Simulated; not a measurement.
# K3F6Rh, PBE0: a self-consistent calculation at fixed positions

Program: an electronic-structure code (development build), plane waves with its own PAW datasets. The cell is a known structure type with other elements put in, then strained and with its atoms displaced. It was generated, and needn't be a real material.

## Input

Lengths are in Å, energies in eV and positions fractional. Keys for the starting density, mixing and convergence are left out.

```yaml
crystal:
  lattice:
    - [-0.002836, 4.360752, 4.398472]
    - [4.401564, -0.019566, 4.415202]
    - [4.37448, 4.350398, 0.007518]
  atoms:
    - { symbol: K, position: [0.267993, 0.238297, 0.230398] }
    - { symbol: K, position: [0.761408, 0.75598, 0.741437] }
    - { symbol: F, position: [0.76855, 0.240797, 0.229706] }
    - { symbol: F, position: [0.226519, 0.74613, 0.258339] }
    - { symbol: F, position: [0.236904, 0.757332, 0.76556] }
    - { symbol: F, position: [0.765039, 0.222491, 0.770146] }
    - { symbol: F, position: [0.229153, 0.249772, 0.765714] }
    - { symbol: F, position: [0.761739, 0.763812, 0.232677] }
    - { symbol: Rh, position: [0.991637, 0.99867, 0.00935] }
    - { symbol: K, position: [0.498441, 0.486271, 0.50922] }
kpoints:
  mp_grid: { grid: [2, 2, 2], shift: [0, 0, 0] }
magnetization:
  spin_polarized: false
scf:
  occupations: { method: gaussian, width: 0.0417 }
hamiltonian:
  pseudopotentials: { kind: paw }
  xc: pbe0
basis:
  ecutwfc: 420
```

## Result

The hybrid ran on the mesh above. Its free energy and density were then corrected to a 4×4×4 mesh, by adding the change that a PBE run showed between the two meshes.

- Free energy: -15877.0936 eV per cell, -1587.7094 eV per atom (its zero depends on the PAW datasets)
- Valence electrons: 86
- k-points at the start of the run: 8
- Spin: not polarised

Electrons near each atom are the smooth valence density's integral over a sphere (radii in Å: K 1.40, F 0.96, Rh 1.40). The spheres may overlap, only waves up to 11 Å⁻¹ are summed, and the values aren't ionic charges.

| Atom | Electrons |
|---|---|
| K 1 | 7.78 |
| K 2 | 7.78 |
| F 3 | 6.72 |
| F 4 | 6.71 |
| F 5 | 6.71 |
| F 6 | 6.73 |
| F 7 | 6.71 |
| F 8 | 6.71 |
| Rh 9 | 16.02 |
| K 10 | 8.13 |

Long-wave Fourier components of the smooth valence density, as its integral over the cell times exp(-iG·r), in electrons:

| h k l | d, Å | Re | Im |
|---|---|---|---|
| 0 1 0 | 5.089 | 9.85 | -0.38 |
| 1 0 0 | 5.063 | 10.8 | 0.69 |
| 1 1 1 | 5.059 | 8.36 | -0.23 |
| 0 0 1 | 5.047 | 10.6 | -0.36 |
| 1 1 0 | 4.403 | 19.5 | 4.04 |
| 0 1 1 | 4.389 | 19.7 | -2.49 |
| 1 0 1 | 4.365 | 19.6 | 0.84 |
| 1 2 1 | 3.117 | 15.1 | 3.09 |
| 1 -1 0 | 3.106 | 15.3 | 0.78 |
| 0 1 -1 | 3.103 | 15.4 | -0.93 |
| 1 0 -1 | 3.100 | 15.2 | 1.07 |
| 2 1 1 | 3.097 | 15.4 | -1.05 |
| 1 1 2 | 3.085 | 15.2 | 0.69 |
| 1 2 0 | 2.659 | 2.55 | 0.07 |

This state isn't known to be the ground state.
